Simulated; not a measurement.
# O6Cu3LuBa2, r2SCAN with spin-orbit coupling: a self-consistent calculation at fixed positions

Program: an electronic-structure code (development build), plane waves with its own PAW datasets. The cell is strained, with displaced atoms. It was generated, and needn't be a real material.

## Input

Lengths are in Å, energies in eV and positions fractional. Keys for the starting density, mixing and convergence are left out.

```yaml
crystal:
  lattice:
    - [3.945767, 0.007947, 0.111545]
    - [0.007947, 3.741414, -0.035913]
    - [0.343968, -0.110743, 11.365956]
  atoms:
    - { symbol: O, position: [0.960256, 0.993312, 0.158857] }
    - { symbol: O, position: [0.994075, 0.991958, 0.837545] }
    - { symbol: Cu, position: [0.002606, 0.024117, 0.374977] }
    - { symbol: Cu, position: [0.020443, 0.971441, 0.628889] }
    - { symbol: Lu, position: [0.544696, 0.497657, 0.500868] }
    - { symbol: Ba, position: [0.505387, 0.494649, 0.202147] }
    - { symbol: Ba, position: [0.436161, 0.519615, 0.808404] }
    - { symbol: Cu, position: [0.0208, 0.991851, 0.005558] }
    - { symbol: O, position: [0.000247, 0.446435, 0.379549] }
    - { symbol: O, position: [0.444863, 0.057413, 0.401601] }
    - { symbol: O, position: [0.985257, 0.481444, 0.629468] }
    - { symbol: O, position: [0.506829, 0.931055, 0.637865] }
kpoints:
  mp_grid: { grid: [5, 5, 2], shift: [0.0, 0.0, 0.0] }
magnetization:
  noncollinear: true
  spin_orbit: true
scf:
  occupations: { method: fermi_dirac }
hamiltonian:
  pseudopotentials: { kind: paw_fr }
  xc: r2scan
basis:
  ecutwfc: 500
```

## Result

- Free energy: -49927.3195 eV per cell, -4160.6100 eV per atom (its zero depends on the PAW datasets)
- Energy extrapolated to zero smearing: -49927.2827 eV per cell
- Valence electrons: 138
- k-points at the start of the run: 26
- Spin: spinor wavefunctions, with every site's spin moment under 0.01 μB

Electrons near each atom are the smooth valence density's integral over a sphere (radii in Å: O 0.95, Cu 1.40, Lu 1.40, Ba 1.40). The spheres may overlap, only waves up to 11 Å⁻¹ are summed, and the values aren't ionic charges.

| Atom | Electrons |
|---|---|
| O 1 | 5.71 |
| O 2 | 5.65 |
| Cu 3 | 20.17 |
| Cu 4 | 19.34 |
| Lu 5 | 23.18 |
| Ba 6 | 7.40 |
| Ba 7 | 7.46 |
| Cu 8 | 19.14 |
| O 9 | 5.96 |
| O 10 | 5.82 |
| O 11 | 5.75 |
| O 12 | 5.74 |

Long-wave Fourier components of the smooth valence density, as its integral over the cell times exp(-iG·r), in electrons:

| h k l | d, Å | Re | Im |
|---|---|---|---|
| 0 0 1 | 11.350 | -36.2 | 1.06 |
| 0 0 2 | 5.675 | 23.3 | -0.99 |
| 1 0 0 | 3.941 | 29.6 | -0.37 |
| 1 0 1 | 3.792 | 17.2 | -5.57 |
| 0 0 3 | 3.783 | 13.9 | -4.55 |
| 0 1 0 | 3.741 | 27.7 | -0.07 |
| 1 0 -1 | 3.657 | 12.1 | -3.88 |
| 0 1 -1 | 3.574 | 23.2 | 2.79 |
| 0 1 1 | 3.532 | 7.83 | 2.97 |
| 1 0 2 | 3.329 | 0.71 | 2.64 |
| 0 1 -2 | 3.152 | -10.0 | 0.13 |
| 1 0 -2 | 3.151 | -4.33 | 3.30 |
| 0 1 2 | 3.096 | 7.94 | -1.98 |
| 0 0 4 | 2.837 | -17.7 | 3.60 |

This state isn't known to be the ground state.
